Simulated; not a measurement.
# H8Yb4, a composed functional: a self-consistent calculation at fixed positions

Program: an electronic-structure code (development build), plane waves with its own PAW datasets. The cell matches entry 2310621 of the Crystallography Open Database, at 0.974 times its volume per atom.

## Input

Lengths are in Å, energies in eV and positions fractional. Keys for the starting density, mixing and convergence are left out.

```yaml
crystal:
  lattice:
    - [5.819923, 0.0, 0.0]
    - [0.0, 3.53002, 0.0]
    - [0.0, 0.0, 6.704163]
  atoms:
    - { symbol: H, position: [0.004, 0.25, 0.742] }
    - { symbol: H, position: [0.496, 0.75, 0.242] }
    - { symbol: H, position: [0.504, 0.25, 0.758] }
    - { symbol: H, position: [0.996, 0.75, 0.258] }
    - { symbol: Yb, position: [0.24, 0.25, 0.11] }
    - { symbol: Yb, position: [0.26, 0.75, 0.61] }
    - { symbol: Yb, position: [0.74, 0.25, 0.39] }
    - { symbol: Yb, position: [0.76, 0.75, 0.89] }
    - { symbol: H, position: [0.24, 0.25, 0.43] }
    - { symbol: H, position: [0.26, 0.75, 0.93] }
    - { symbol: H, position: [0.74, 0.25, 0.07] }
    - { symbol: H, position: [0.76, 0.75, 0.57] }
kpoints:
  mp_grid: { grid: [3, 5, 3], shift: [0.5, 0.0, 0.5] }
magnetization:
  spin_polarized: false
scf:
  occupations: { method: cold, width: 0.0211 }
  lower_state_search: "off"
hamiltonian:
  pseudopotentials: { kind: paw }
  xc: { exchange: { b88: 0.18, rpw86: 0.82 }, correlation: lyp }
basis:
  ecutwfc: 420
```

## Result

- Free energy: -55523.4715 eV per cell, -4626.9560 eV per atom (its zero depends on the PAW datasets)
- Energy extrapolated to zero smearing: -55523.4715 eV per cell
- Valence electrons: 104
- k-points at the start of the run: 12
- Spin: not polarised

Electrons near each atom are the smooth valence density's integral over a sphere (radii in Å: H 0.66, Yb 1.40). The spheres may overlap, only waves up to 11 Å⁻¹ are summed, and the values aren't ionic charges.

| Atom | Electrons |
|---|---|
| H 1 | 0.67 |
| H 2 | 0.67 |
| H 3 | 0.67 |
| H 4 | 0.67 |
| Yb 5 | 22.11 |
| Yb 6 | 22.11 |
| Yb 7 | 22.11 |
| Yb 8 | 22.11 |
| H 9 | 0.74 |
| H 10 | 0.74 |
| H 11 | 0.74 |
| H 12 | 0.74 |

Long-wave Fourier components of the smooth valence density, as its integral over the cell times exp(-iG·r), in electrons:

| h k l | d, Å | Re | Im |
|---|---|---|---|
| 1 0 1 | 4.395 | 3.41 | 0.00 |
| 1 0 -1 | 4.395 | 3.41 | 0.00 |
| 0 0 2 | 3.352 | 12.0 | 0.00 |
| 0 1 1 | 3.123 | -41.2 | 0.00 |
| 0 1 -1 | 3.123 | 41.2 | 0.00 |
| 2 0 0 | 2.910 | -64.5 | 0.00 |
| 1 0 2 | 2.905 | -60.9 | 0.00 |
| 1 0 -2 | 2.905 | 60.9 | 0.00 |
| 1 1 1 | 2.752 | -45.2 | 0.00 |
| 1 1 -1 | 2.752 | -45.2 | 0.00 |
| 1 -1 1 | 2.752 | 45.2 | 0.00 |
| 1 -1 -1 | 2.752 | 45.2 | 0.00 |
| 2 0 1 | 2.669 | -4.91 | 0.00 |
| 2 0 -1 | 2.669 | 4.91 | 0.00 |

This state isn't known to be the ground state.
